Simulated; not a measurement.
# Rb2Os2Te2, PBE +U with spin-orbit coupling: a self-consistent calculation at fixed positions

Program: an electronic-structure code (development build), plane waves with its own PAW datasets. The cell is a known structure type with other elements put in, at an estimated volume. It was generated, and needn't be a real material.

## Input

Lengths are in Å, energies in eV and positions fractional. Keys for the starting density, mixing and convergence are left out.

```yaml
crystal:
  lattice:
    - [6.115651, 0.0, 0.0]
    - [0.0, 5.245222, 0.0]
    - [0.0, 0.0, 7.061898]
  atoms:
    - { symbol: Rb, position: [0.25, 0.5, 0.7107] }
    - { symbol: Rb, position: [0.75, 0.5, 0.2893] }
    - { symbol: Os, position: [0.0, 0.0, 0.0] }
    - { symbol: Os, position: [0.5, 0.0, 0.0] }
    - { symbol: Te, position: [0.25, 0.0, 0.2907] }
    - { symbol: Te, position: [0.75, 0.0, 0.7093] }
kpoints:
  mp_grid: { grid: [3, 4, 3], shift: [0.0, 0.0, 0.5] }
magnetization:
  noncollinear: true
  spin_orbit: true
scf:
  occupations: { method: fermi_dirac }
hamiltonian:
  pseudopotentials: { kind: paw_fr }
  xc: pbe
  hubbard:
    projectors: all-electron-ortho-atomic
    sites: [{ species: Os, l: d, u_eff: 4.53 }]
basis:
  ecutwfc: 420
```

## Result

- Free energy: -43318.8646 eV per cell, -7219.8108 eV per atom (its zero depends on the PAW datasets)
- Energy extrapolated to zero smearing: -43318.8143 eV per cell
- Valence electrons: 82
- k-points at the start of the run: 19 (the crystal's symmetry wasn't imposed)
- Spin: spinor wavefunctions, with every site's spin moment under 0.01 μB

Electrons near each atom are the smooth valence density's integral over a sphere (radii in Å: Rb 1.40, Os 1.40, Te 1.40). The spheres may overlap, only waves up to 11 Å⁻¹ are summed, and the values aren't ionic charges.

| Atom | Electrons |
|---|---|
| Rb 1 | 7.45 |
| Rb 2 | 7.45 |
| Os 3 | 14.59 |
| Os 4 | 14.65 |
| Te 5 | 14.26 |
| Te 6 | 14.26 |

Eigenvalues of the Hubbard occupation matrices (spin and orbital together):

- Os 3 5d: 0.08 0.08 0.61 0.61 0.89 0.89 0.95 0.95 0.98 0.98
- Os 4 5d: 0.07 0.07 0.71 0.71 0.87 0.87 0.95 0.95 0.97 0.97

Long-wave Fourier components of the smooth valence density, as its integral over the cell times exp(-iG·r), in electrons:

| h k l | d, Å | Re | Im |
|---|---|---|---|
| 0 0 1 | 7.062 | 17.9 | 0.00 |
| 0 1 0 | 5.245 | 39.4 | 0.00 |
| 1 0 1 | 4.623 | -12.2 | 0.00 |
| 1 0 -1 | 4.623 | 12.2 | 0.00 |
| 0 1 1 | 4.211 | 20.4 | 0.00 |
| 0 1 -1 | 4.211 | 20.4 | 0.00 |
| 1 1 0 | 3.981 | -0.07 | 0.00 |
| 1 -1 0 | 3.981 | -0.07 | 0.00 |
| 0 0 2 | 3.531 | -6.53 | 0.00 |
| 1 1 1 | 3.468 | -29.9 | 0.00 |
| 1 1 -1 | 3.468 | 29.7 | 0.00 |
| 1 -1 1 | 3.468 | -29.9 | 0.00 |
| 1 -1 -1 | 3.468 | 29.7 | 0.00 |
| 1 0 2 | 3.058 | 5.34 | 0.00 |

A later search on this cell and these settings reached a lower state, so the state above isn't the ground state.
